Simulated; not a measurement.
# F2Ce2S2, PBE: a self-consistent calculation at fixed positions

Program: an electronic-structure code (development build), plane waves with its own PAW datasets. The cell is a known structure type with other elements put in, at an estimated volume. It was generated, and needn't be a real material.

## Input

Lengths are in Å, energies in eV and positions fractional. Keys for the starting density, mixing and convergence are left out.

```yaml
crystal:
  lattice:
    - [4.07149303, 0.0, 0.0]
    - [0.0, 4.07149303, 0.0]
    - [0.0, 0.0, 7.02437792]
  atoms:
    - { symbol: F, position: [0.75, 0.25, 0.0] }
    - { symbol: F, position: [0.25, 0.75, 0.0] }
    - { symbol: Ce, position: [0.25, 0.25, 0.2305] }
    - { symbol: Ce, position: [0.75, 0.75, 0.7695] }
    - { symbol: S, position: [0.25, 0.25, 0.648] }
    - { symbol: S, position: [0.75, 0.75, 0.352] }
kpoints:
  mp_grid: { grid: [5, 5, 3], shift: [0.0, 0.0, 0.0] }
magnetization:
  spin_polarized: false
scf:
  occupations: { method: fermi_dirac }
  lower_state_search: "off"
hamiltonian:
  pseudopotentials: { kind: paw }
  xc: pbe
basis:
  ecutwfc: 420
```

## Result

- Free energy: -16583.9327 eV per cell, -2763.9888 eV per atom (its zero depends on the PAW datasets)
- Energy extrapolated to zero smearing: -16583.6288 eV per cell
- Valence electrons: 50
- k-points at the start of the run: 12
- Spin: not polarised

Electrons near each atom are the smooth valence density's integral over a sphere (radii in Å: F 0.96, Ce 1.40, S 1.32). The spheres may overlap, only waves up to 11 Å⁻¹ are summed, and the values aren't ionic charges.

| Atom | Electrons |
|---|---|
| F 1 | 6.70 |
| F 2 | 6.70 |
| Ce 3 | 9.19 |
| Ce 4 | 9.19 |
| S 5 | 5.36 |
| S 6 | 5.36 |

Long-wave Fourier components of the smooth valence density, as its integral over the cell times exp(-iG·r), in electrons:

| h k l | d, Å | Re | Im |
|---|---|---|---|
| 0 0 1 | 7.024 | 9.44 | 0.00 |
| 0 1 1 | 3.522 | -5.98 | 0.00 |
| 0 1 -1 | 3.522 | 5.98 | 0.00 |
| 1 0 1 | 3.522 | -5.98 | 0.00 |
| 1 0 -1 | 3.522 | 5.98 | 0.00 |
| 0 0 2 | 3.512 | -1.42 | 0.00 |
| 1 1 0 | 2.879 | -2.79 | 0.00 |
| 1 -1 0 | 2.879 | 2.79 | 0.00 |
| 1 1 1 | 2.664 | 11.9 | 0.00 |
| 1 1 -1 | 2.664 | 11.9 | 0.00 |
| 1 -1 1 | 2.664 | -11.9 | 0.00 |
| 1 -1 -1 | 2.664 | -11.9 | 0.00 |
| 0 1 2 | 2.659 | -5.77 | 0.00 |
| 0 1 -2 | 2.659 | 5.77 | 0.00 |

This state isn't known to be the ground state.
